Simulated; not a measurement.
# Cu4S8Sm4, PBE: a self-consistent calculation at fixed positions

Program: an electronic-structure code (development build), plane waves with its own PAW datasets. The cell is strained, with displaced atoms. It was generated, and needn't be a real material.

## Input

Lengths are in Å, energies in eV and positions fractional. Keys for the starting density, mixing and convergence are left out.

```yaml
crystal:
  lattice:
    - [6.684614, -0.159992, -0.029945]
    - [-0.175716, 7.277011, -0.052133]
    - [-1.054456, -0.024702, 6.914781]
  atoms:
    - { symbol: Cu, position: [0.425434, 0.159328, 0.452138] }
    - { symbol: Cu, position: [0.593918, 0.656957, 0.078698] }
    - { symbol: Cu, position: [0.563801, 0.863494, 0.566232] }
    - { symbol: Cu, position: [0.37869, 0.325713, 0.923999] }
    - { symbol: S, position: [0.38715, 0.595871, 0.73105] }
    - { symbol: S, position: [0.592051, 0.117115, 0.802923] }
    - { symbol: S, position: [0.610329, 0.345123, 0.27253] }
    - { symbol: S, position: [0.422525, 0.880615, 0.21799] }
    - { symbol: S, position: [0.070661, 0.225307, 0.49009] }
    - { symbol: S, position: [0.89559, 0.741529, 0.012983] }
    - { symbol: S, position: [0.942571, 0.753673, 0.533375] }
    - { symbol: S, position: [0.075111, 0.270084, 0.014943] }
    - { symbol: Sm, position: [0.81408, 0.041602, 0.1988] }
    - { symbol: Sm, position: [0.212164, 0.544179, 0.306116] }
    - { symbol: Sm, position: [0.247104, 0.9316, 0.831883] }
    - { symbol: Sm, position: [0.832088, 0.434446, 0.673447] }
kpoints:
  mp_grid: { grid: [3, 3, 3], shift: [0.5, 0.0, 0.0] }
magnetization:
  spin_polarized: false
scf:
  occupations: { method: fermi_dirac }
  lower_state_search: "off"
hamiltonian:
  pseudopotentials: { kind: paw }
  xc: pbe
basis:
  ecutwfc: 420
```

## Result

- Free energy: -66696.9462 eV per cell, -4168.5591 eV per atom (its zero depends on the PAW datasets)
- Energy extrapolated to zero smearing: -66695.3390 eV per cell
- Valence electrons: 188
- k-points at the start of the run: 14
- Spin: not polarised

Electrons near each atom are the smooth valence density's integral over a sphere (radii in Å: Cu 1.40, S 1.32, Sm 1.40). The spheres may overlap, only waves up to 11 Å⁻¹ are summed, and the values aren't ionic charges.

| Atom | Electrons |
|---|---|
| Cu 1 | 18.50 |
| Cu 2 | 18.59 |
| Cu 3 | 18.37 |
| Cu 4 | 18.61 |
| S 5 | 5.32 |
| S 6 | 5.41 |
| S 7 | 5.35 |
| S 8 | 5.42 |
| S 9 | 5.38 |
| S 10 | 5.40 |
| S 11 | 5.31 |
| S 12 | 5.39 |
| Sm 13 | 13.70 |
| Sm 14 | 13.59 |
| Sm 15 | 13.67 |
| Sm 16 | 13.62 |

Long-wave Fourier components of the smooth valence density, as the integral over the cell of the density times exp(-iG·r), in electrons:

| h k l | d, Å | Re | Im |
|---|---|---|---|
| 0 1 0 | 7.270 | 3.74 | -3.29 |
| 0 0 1 | 6.909 | -0.35 | -0.46 |
| 1 0 0 | 6.598 | -42.9 | -5.19 |
| 1 0 -1 | 5.192 | -5.32 | -0.53 |
| 0 1 -1 | 5.045 | -17.2 | 2.50 |
| 1 -1 0 | 5.011 | 6.13 | 4.91 |
| 0 1 1 | 4.972 | -12.0 | 4.56 |
| 1 1 0 | 4.769 | -24.9 | 0.57 |
| 1 0 1 | 4.439 | 8.07 | -4.71 |
| 1 -1 -1 | 4.283 | 11.5 | 9.83 |
| 1 1 -1 | 4.170 | 3.50 | 4.41 |
| 1 -1 1 | 3.863 | 56.9 | -6.89 |
| 1 1 1 | 3.719 | 41.3 | -9.01 |
| 0 2 0 | 3.635 | -6.36 | 3.95 |

This state isn't known to be the ground state. Spin polarisation was switched off, and a magnetic state may lie much lower.
